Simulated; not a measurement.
# O10V4Li2, r2SCAN: a self-consistent calculation at fixed positions

Program: an electronic-structure code (development build), plane waves with its own PAW datasets. The cell is strained, with displaced atoms. It was generated, and needn't be a real material.

## Input

Lengths are in Å, energies in eV and positions fractional. Keys for the starting density, mixing and convergence are left out.

```yaml
crystal:
  lattice:
    - [-11.5457758, 0.01689337, 0.00743068]
    - [0.00625191, -5.00980789, 1.79382547]
    - [-0.00863255, 5.04008738, 1.87709785]
  atoms:
    - { symbol: O, position: [0.87221822, 0.98220915, 0.07318029] }
    - { symbol: O, position: [0.12864144, 0.02775133, 0.9509871] }
    - { symbol: O, position: [0.36871602, 0.05959269, 0.97329609] }
    - { symbol: O, position: [0.62961964, 0.94131872, 0.0394259] }
    - { symbol: V, position: [0.59848601, 0.79980025, 0.22304024] }
    - { symbol: V, position: [0.39931584, 0.20677933, 0.79106063] }
    - { symbol: V, position: [0.10346403, 0.20275924, 0.79718813] }
    - { symbol: V, position: [0.90411543, 0.79257897, 0.20359309] }
    - { symbol: O, position: [0.92521311, 0.23717422, 0.76679753] }
    - { symbol: O, position: [0.06819915, 0.73128861, 0.21603785] }
    - { symbol: O, position: [0.42656758, 0.74574184, 0.20591409] }
    - { symbol: O, position: [0.58246375, 0.21596736, 0.75193557] }
    - { symbol: Li, position: [0.25237265, 0.87314032, 0.10449904] }
    - { symbol: Li, position: [0.74850792, 0.13159471, 0.90177038] }
    - { symbol: O, position: [0.74813528, 0.68260858, 0.26444041] }
    - { symbol: O, position: [0.25194202, 0.31198923, 0.73335294] }
kpoints:
  mp_grid: { grid: [2, 5, 5], shift: [0.5, 0.5, 0.5] }
magnetization:
  spin_polarized: false
scf:
  occupations: { method: fermi_dirac }
  lower_state_search: "off"
hamiltonian:
  pseudopotentials: { kind: paw }
  xc: r2scan
basis:
  ecutwfc: 500
```

## Result

- Free energy: -17777.1409 eV per cell, -1111.0713 eV per atom (its zero depends on the PAW datasets)
- Energy extrapolated to zero smearing: -17777.0530 eV per cell
- Valence electrons: 118
- k-points at the start of the run: 25
- Spin: not polarised

Electrons near each atom are the smooth valence density's integral over a sphere (radii in Å: O 0.95, V 1.40, Li 1.40). The spheres may overlap, only waves up to 11 Å⁻¹ are summed, and the values aren't ionic charges.

| Atom | Electrons |
|---|---|
| O 1 | 5.66 |
| O 2 | 5.64 |
| O 3 | 5.62 |
| O 4 | 5.63 |
| V 5 | 13.60 |
| V 6 | 13.36 |
| V 7 | 13.41 |
| V 8 | 13.55 |
| O 9 | 5.74 |
| O 10 | 5.78 |
| O 11 | 5.76 |
| O 12 | 5.75 |
| Li 13 | 3.12 |
| Li 14 | 3.13 |
| O 15 | 5.70 |
| O 16 | 5.73 |

Long-wave Fourier components of the smooth valence density, as its integral over the cell times exp(-iG·r), in electrons:

| h k l | d, Å | Re | Im |
|---|---|---|---|
| 1 0 0 | 11.546 | 0.12 | -0.14 |
| 2 0 0 | 5.773 | 9.60 | -0.26 |
| 0 1 -1 | 5.024 | -47.9 | -0.45 |
| 1 -1 1 | 4.612 | 9.72 | -0.28 |
| 1 1 -1 | 4.602 | -8.44 | -0.92 |
| 3 0 0 | 3.849 | 2.03 | 0.90 |
| 2 -1 1 | 3.796 | -12.5 | -0.16 |
| 2 1 -1 | 3.784 | -15.8 | 0.74 |
| 0 0 1 | 3.466 | 32.7 | -1.01 |
| 0 1 0 | 3.429 | 28.2 | -0.40 |
| 1 0 1 | 3.322 | 23.3 | -1.86 |
| 1 0 -1 | 3.318 | -21.4 | -1.27 |
| 1 1 0 | 3.288 | -20.9 | 0.65 |
| 1 -1 0 | 3.287 | 19.7 | 0.75 |

This state isn't known to be the ground state.
